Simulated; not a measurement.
# B4Ir4Ca2, PBE: a self-consistent calculation at fixed positions

Program: an electronic-structure code (development build), plane waves with its own PAW datasets. The cell is strained, with displaced atoms. It was generated, and needn't be a real material.

## Input

Lengths are in Å, energies in eV and positions fractional. Keys for the starting density, mixing and convergence are left out.

```yaml
crystal:
  lattice:
    - [-0.001532, 4.524091, 2.881285]
    - [0.00113, -4.549083, 2.920649]
    - [5.113909, 0.010953, -2.901334]
  atoms:
    - { symbol: B, position: [0.321918, 0.691657, 0.020386] }
    - { symbol: B, position: [0.691485, 0.298626, 0.988618] }
    - { symbol: B, position: [0.430759, 0.55868, 0.512166] }
    - { symbol: B, position: [0.09135, 0.947427, 0.512031] }
    - { symbol: Ir, position: [0.367046, 0.379428, 0.761063] }
    - { symbol: Ir, position: [0.60338, 0.611699, 0.230313] }
    - { symbol: Ir, position: [0.38258, 0.877334, 0.784001] }
    - { symbol: Ir, position: [0.137974, 0.632179, 0.262379] }
    - { symbol: Ca, position: [0.009508, 0.996502, 8.2e-05] }
    - { symbol: Ca, position: [0.756492, 0.277682, 0.494073] }
kpoints:
  mp_grid: { grid: [4, 4, 4], shift: [0.5, 0.5, 0.5] }
magnetization:
  spin_polarized: false
scf:
  occupations: { method: fermi_dirac }
  lower_state_search: "off"
hamiltonian:
  pseudopotentials: { kind: paw }
  xc: pbe
basis:
  ecutwfc: 420
```

## Result

- Free energy: -52002.9400 eV per cell, -5200.2940 eV per atom (its zero depends on the PAW datasets)
- Energy extrapolated to zero smearing: -52002.8977 eV per cell
- Valence electrons: 100
- k-points at the start of the run: 32
- Spin: not polarised

Electrons near each atom are the smooth valence density's integral over a sphere (radii in Å: B 1.15, Ir 1.40, Ca 1.40). The spheres may overlap, only waves up to 11 Å⁻¹ are summed, and the values aren't ionic charges.

| Atom | Electrons |
|---|---|
| B 1 | 3.88 |
| B 2 | 3.40 |
| B 3 | 3.34 |
| B 4 | 3.29 |
| Ir 5 | 16.83 |
| Ir 6 | 16.69 |
| Ir 7 | 16.76 |
| Ir 8 | 16.69 |
| Ca 9 | 8.62 |
| Ca 10 | 8.59 |

Long-wave Fourier components of the smooth valence density, as the integral over the cell of the density times exp(-iG·r), in electrons:

| h k l | d, Å | Re | Im |
|---|---|---|---|
| 0 0 1 | 5.114 | 4.59 | -0.32 |
| 1 -1 0 | 4.537 | -0.32 | 1.16 |
| 0 1 0 | 4.425 | -14.3 | 12.6 |
| 0 1 -1 | 4.424 | -10.2 | -11.0 |
| 1 0 -1 | 4.397 | -15.4 | 9.81 |
| 1 0 0 | 4.395 | -14.7 | -15.7 |
| 1 -1 -1 | 3.395 | 8.25 | 0.05 |
| 1 -1 1 | 3.393 | 8.18 | 1.50 |
| 1 1 -1 | 2.901 | 0.28 | 2.08 |
| 0 1 1 | 2.800 | 18.8 | 18.8 |
| 0 1 -2 | 2.800 | 17.7 | -19.0 |
| 1 0 -2 | 2.793 | 13.1 | 18.6 |
| 1 0 1 | 2.792 | 12.4 | -16.4 |
| 1 -2 0 | 2.603 | -4.55 | 4.36 |

This state isn't known to be the ground state.
